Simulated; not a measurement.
# Li2Nb2O6, PBE: a self-consistent calculation at fixed positions

Program: an electronic-structure code (development build), plane waves with its own PAW datasets. The cell is strained, with displaced atoms. It was generated, and needn't be a real material.

## Input

Lengths are in Å, energies in eV and positions fractional. Keys for the starting density, mixing and convergence are left out.

```yaml
crystal:
  lattice:
    - [5.260953, -0.010546, 0.150704]
    - [-2.63961, 4.565126, -0.062511]
    - [-2.498244, 1.538534, 4.632701]
  atoms:
    - { symbol: Li, position: [0.286019, 0.726423, 0.837115] }
    - { symbol: Li, position: [0.778714, 0.212124, 0.3492] }
    - { symbol: Nb, position: [0.000574, 0.008498, 0.995804] }
    - { symbol: Nb, position: [0.505784, 0.487908, 0.504057] }
    - { symbol: O, position: [0.094841, 0.276638, 0.178442] }
    - { symbol: O, position: [0.721328, 0.641147, 0.180125] }
    - { symbol: O, position: [0.364103, 0.888854, 0.188689] }
    - { symbol: O, position: [0.232358, 0.396984, 0.684504] }
    - { symbol: O, position: [0.854858, 0.785012, 0.682848] }
    - { symbol: O, position: [0.610777, 0.14101, 0.688762] }
kpoints:
  mp_grid: { grid: [4, 4, 4], shift: [0.5, 0.0, 0.0] }
magnetization:
  spin_polarized: false
scf:
  occupations: { method: fermi_dirac }
  lower_state_search: "off"
hamiltonian:
  pseudopotentials: { kind: paw }
  xc: pbe
basis:
  ecutwfc: 420
```

## Result

- Free energy: -12929.0716 eV per cell, -1292.9072 eV per atom (its zero depends on the PAW datasets)
- Energy extrapolated to zero smearing: -12929.0716 eV per cell
- Valence electrons: 68
- k-points at the start of the run: 32
- Spin: not polarised

Electrons near each atom are the smooth valence density's integral over a sphere (radii in Å: Li 1.40, Nb 1.40, O 0.95). The spheres may overlap, only waves up to 11 Å⁻¹ are summed, and the values aren't ionic charges.

| Atom | Electrons |
|---|---|
| Li 1 | 3.04 |
| Li 2 | 3.10 |
| Nb 3 | 11.91 |
| Nb 4 | 12.00 |
| O 5 | 5.75 |
| O 6 | 5.75 |
| O 7 | 5.67 |
| O 8 | 5.78 |
| O 9 | 5.71 |
| O 10 | 5.76 |

Long-wave Fourier components of the smooth valence density, as its integral over the cell times exp(-iG·r), in electrons:

| h k l | d, Å | Re | Im |
|---|---|---|---|
| 0 0 1 | 4.698 | 0.15 | 0.67 |
| 1 0 0 | 4.393 | -0.40 | 0.89 |
| 0 1 0 | 4.331 | 0.35 | -0.90 |
| 1 -1 -1 | 4.281 | -0.13 | 0.40 |
| 1 -1 0 | 3.914 | 16.4 | 3.71 |
| 0 1 1 | 3.838 | 16.3 | 3.46 |
| 1 0 -1 | 3.731 | 16.0 | -3.11 |
| 1 0 1 | 2.858 | 12.1 | -4.25 |
| 0 1 -1 | 2.780 | 11.0 | 3.64 |
| 1 -1 -2 | 2.727 | 11.2 | 3.74 |
| 1 -2 -1 | 2.636 | 2.74 | -0.44 |
| 2 -1 -1 | 2.627 | 2.97 | 0.19 |
| 1 1 0 | 2.626 | 3.83 | -0.07 |
| 1 -1 1 | 2.450 | 0.11 | 1.58 |

This state isn't known to be the ground state.
